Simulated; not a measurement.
# Cu3ClS3Te, r2SCAN: a self-consistent calculation at fixed positions

Program: an electronic-structure code (development build), plane waves with its own PAW datasets. The cell is a crystal's, with a point defect. It was generated, and needn't be a real material.

## Input

Lengths are in Å, energies in eV and positions fractional. Keys for the starting density, mixing and convergence are left out.

```yaml
crystal:
  lattice:
    - [3.812964, 2.352157, 3.411416]
    - [-3.827246, 2.200443, 3.519564]
    - [-0.138529, -4.461176, 3.409457]
  atoms:
    - { symbol: Cu, position: [0.223042, 0.282868, 0.245171] }
    - { symbol: Cl, position: [0.567067, 0.574677, 0.576873] }
    - { symbol: S, position: [0.957835, 0.454865, 0.996445] }
    - { symbol: S, position: [0.960877, 0.987517, 0.501007] }
    - { symbol: S, position: [0.438432, 0.946239, 0.945651] }
    - { symbol: Cu, position: [0.755034, 0.201081, 0.750264] }
    - { symbol: Te, position: [0.776346, 0.738559, 0.19303] }
    - { symbol: Cu, position: [0.20134, 0.766564, 0.765902] }
kpoints:
  mp_grid: { grid: [3, 3, 3], shift: [0.0, 0.5, 0.0] }
magnetization:
  spin_polarized: false
scf:
  occupations: { method: fermi_dirac }
  lower_state_search: "off"
hamiltonian:
  pseudopotentials: { kind: paw }
  xc: r2scan
basis:
  ecutwfc: 500
```

## Result

- Free energy: -30688.3382 eV per cell, -3836.0423 eV per atom (its zero depends on the PAW datasets)
- Energy extrapolated to zero smearing: -30688.3044 eV per cell
- Valence electrons: 98
- k-points at the start of the run: 14
- Spin: not polarised

Electrons near each atom are the smooth valence density's integral over a sphere (radii in Å: Cu 1.40, Cl 1.28, S 1.32, Te 1.40). The spheres may overlap, only waves up to 11 Å⁻¹ are summed, and the values aren't ionic charges.

| Atom | Electrons |
|---|---|
| Cu 1 | 18.23 |
| Cl 2 | 6.26 |
| S 3 | 5.61 |
| S 4 | 5.44 |
| S 5 | 5.44 |
| Cu 6 | 18.49 |
| Te 7 | 14.15 |
| Cu 8 | 18.72 |

Long-wave Fourier components of the smooth valence density, as its integral over the cell times exp(-iG·r), in electrons:

| h k l | d, Å | Re | Im |
|---|---|---|---|
| 1 0 0 | 5.612 | 10.5 | -0.35 |
| 0 1 0 | 5.607 | 2.28 | 0.14 |
| 0 0 1 | 5.596 | 6.26 | 9.36 |
| 0 1 1 | 4.139 | -7.73 | 12.9 |
| 1 1 0 | 4.136 | 4.42 | 2.15 |
| 1 0 1 | 3.987 | -5.09 | -3.40 |
| 1 0 -1 | 3.938 | 8.41 | 1.10 |
| 1 -1 0 | 3.817 | -3.17 | 2.96 |
| 0 1 -1 | 3.804 | 6.71 | -6.74 |
| 1 1 1 | 3.445 | -16.6 | 54.0 |
| 1 -1 -1 | 3.227 | -13.9 | 48.0 |
| 1 1 -1 | 3.218 | -8.25 | -54.4 |
| 1 -1 1 | 3.083 | -4.70 | -50.8 |
| 2 0 0 | 2.806 | -39.5 | -7.55 |

This state isn't known to be the ground state.
